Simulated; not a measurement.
# HoSi2Mn2, r2SCAN: a self-consistent calculation at fixed positions

Program: an electronic-structure code (development build), plane waves with its own PAW datasets. The cell is a slab in vacuum. It was generated, and needn't be a real material.

## Input

Lengths are in Å, energies in eV and positions fractional. Keys for the starting density, mixing and convergence are left out.

```yaml
crystal:
  lattice:
    - [5.306624, 0.0, 0.0]
    - [2.675348, 5.10217, 0.0]
    - [0.0, 0.0, 18.49001156]
  atoms:
    - { symbol: Ho, position: [0.374969, 0.979251, 0.54029234], spin: 4.0 }
    - { symbol: Si, position: [0.719869, 0.251347, 0.5314016] }
    - { symbol: Si, position: [0.008868, 0.712079, 0.53029283] }
    - { symbol: Mn, position: [0.385939, 0.483566, 0.4602238], spin: 4.5 }
    - { symbol: Mn, position: [0.838046, 0.522653, 0.45970766], spin: 4.5 }
kpoints:
  mp_grid: { grid: [4, 4, 1], shift: [0.0, 0.5, 0.0] }
magnetization:
  spin_polarized: true
scf:
  occupations: { method: fermi_dirac }
hamiltonian:
  pseudopotentials: { kind: paw }
  xc: r2scan
efield:
  axis: 3
  dipole_correction: true
  amplitude: -0.221
basis:
  ecutwfc: 500
```

## Result

- Free energy: -20413.9976 eV per cell, -4082.7995 eV per atom (its zero depends on the PAW datasets)
- Energy extrapolated to zero smearing: -20413.9370 eV per cell
- Valence electrons: 59
- k-points at the start of the run: 8
- Spin: collinear
- Total spin moment of the cell: about 10.6 μB

Electrons near each atom are the smooth valence density's integral over a sphere (radii in Å: Ho 1.40, Si 1.40, Mn 1.40). The spheres may overlap, only waves up to 11 Å⁻¹ are summed, and the values aren't ionic charges. The spin moments are the program's own, from other spheres that don't overlap.

| Atom | Electrons | Spin moment, μB |
|---|---|---|
| Ho 1 | 18.78 | 3.52 |
| Si 2 | 3.54 | -0.10 |
| Si 3 | 3.58 | -0.10 |
| Mn 4 | 14.60 | 3.09 |
| Mn 5 | 14.47 | 3.28 |

Long-wave Fourier components of the smooth valence density, as the integral over the cell of the density times exp(-iG·r), in electrons:

| h k l | d, Å | Re | Im |
|---|---|---|---|
| 0 0 1 | 18.490 | -56.3 | -0.69 |
| 0 0 2 | 9.245 | 49.0 | 1.51 |
| 0 0 3 | 6.163 | -38.4 | -2.51 |
| 0 1 0 | 5.102 | -9.19 | 2.73 |
| 0 1 1 | 4.918 | 8.49 | 7.66 |
| 0 1 -1 | 4.918 | 9.21 | -12.9 |
| 1 1 0 | 4.716 | -7.67 | -10.9 |
| 1 0 0 | 4.700 | -12.8 | -7.09 |
| 0 0 4 | 4.622 | 26.3 | 3.58 |
| 1 1 1 | 4.570 | 9.94 | 8.25 |
| 1 1 -1 | 4.570 | 4.82 | 12.7 |
| 1 0 1 | 4.555 | 15.4 | 5.01 |
| 1 0 -1 | 4.555 | 9.23 | 8.67 |
| 0 1 2 | 4.467 | -7.18 | -17.1 |

A later search on this cell and these settings reached a state 6.6 meV per atom lower, so the state above isn't the ground state. An open f shell has many self-consistent states, and a run often ends in a higher one.
